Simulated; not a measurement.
# Sn4Ir4, a composed functional: a self-consistent calculation at fixed positions

Program: an electronic-structure code (development build), plane waves with its own PAW datasets. The cell is a known structure type with other elements put in, then strained and with its atoms displaced. It was generated, and needn't be a real material.

## Input

Lengths are in Å, energies in eV and positions fractional. Keys for the starting density, mixing and convergence are left out.

```yaml
crystal:
  lattice:
    - [5.225798, -0.061029, -0.141489]
    - [-0.061029, 5.301886, 0.002172]
    - [-0.141489, 0.002172, 5.128305]
  atoms:
    - { symbol: Sn, position: [0.850316, 0.837703, 0.840548] }
    - { symbol: Sn, position: [0.666303, 0.154719, 0.343207] }
    - { symbol: Sn, position: [0.327625, 0.659293, 0.163322] }
    - { symbol: Sn, position: [0.156373, 0.332101, 0.669884] }
    - { symbol: Ir, position: [0.132574, 0.150598, 0.134662] }
    - { symbol: Ir, position: [0.351711, 0.857052, 0.634869] }
    - { symbol: Ir, position: [0.637297, 0.353591, 0.857998] }
    - { symbol: Ir, position: [0.856723, 0.641711, 0.376944] }
kpoints:
  mp_grid: { grid: [2, 2, 2], shift: [0, 0, 0] }
magnetization:
  spin_polarized: false
scf:
  occupations: { method: gaussian, width: 0.1328 }
hamiltonian:
  pseudopotentials: { kind: paw }
  xc:
    exchange: hjs_pbesol
    correlation: pbesol
    exx: { coeff: 0.324, omega: 0.177 }
basis:
  ecutwfc: 420
```

## Result

The hybrid ran on the mesh above. Its free energy and density were then corrected to a 4×4×4 mesh, by adding the change that a PBEsol run showed between the two meshes.

- Free energy: -71313.2088 eV per cell, -8914.1511 eV per atom (its zero depends on the PAW datasets)
- Valence electrons: 124
- k-points at the start of the run: 8
- Spin: not polarised

Electrons near each atom are the smooth valence density's integral over a sphere (radii in Å: Sn 1.40, Ir 1.40). The spheres may overlap, only waves up to 11 Å⁻¹ are summed, and the values aren't ionic charges.

| Atom | Electrons |
|---|---|
| Sn 1 | 12.45 |
| Sn 2 | 12.39 |
| Sn 3 | 12.37 |
| Sn 4 | 12.48 |
| Ir 5 | 16.08 |
| Ir 6 | 16.02 |
| Ir 7 | 16.01 |
| Ir 8 | 16.05 |

Long-wave Fourier components of the smooth valence density, as its integral over the cell times exp(-iG·r), in electrons:

| h k l | d, Å | Re | Im |
|---|---|---|---|
| 0 1 0 | 5.301 | 0.22 | -0.70 |
| 1 0 0 | 5.219 | 2.63 | -0.47 |
| 0 0 1 | 5.123 | -0.99 | 1.49 |
| 1 -1 0 | 3.763 | -0.36 | -5.71 |
| 1 0 -1 | 3.760 | 0.50 | 4.01 |
| 0 1 -1 | 3.684 | -0.48 | -8.31 |
| 0 1 1 | 3.683 | 0.23 | -8.37 |
| 1 1 0 | 3.677 | 1.04 | -5.12 |
| 1 0 1 | 3.560 | 0.82 | -6.67 |
| 1 -1 -1 | 3.091 | 13.0 | -0.74 |
| 1 1 -1 | 3.043 | 14.8 | 2.29 |
| 1 -1 1 | 2.977 | 17.9 | 3.48 |
| 1 1 1 | 2.934 | 14.8 | -0.45 |
| 0 2 0 | 2.650 | -21.5 | -0.52 |

This state isn't known to be the ground state.
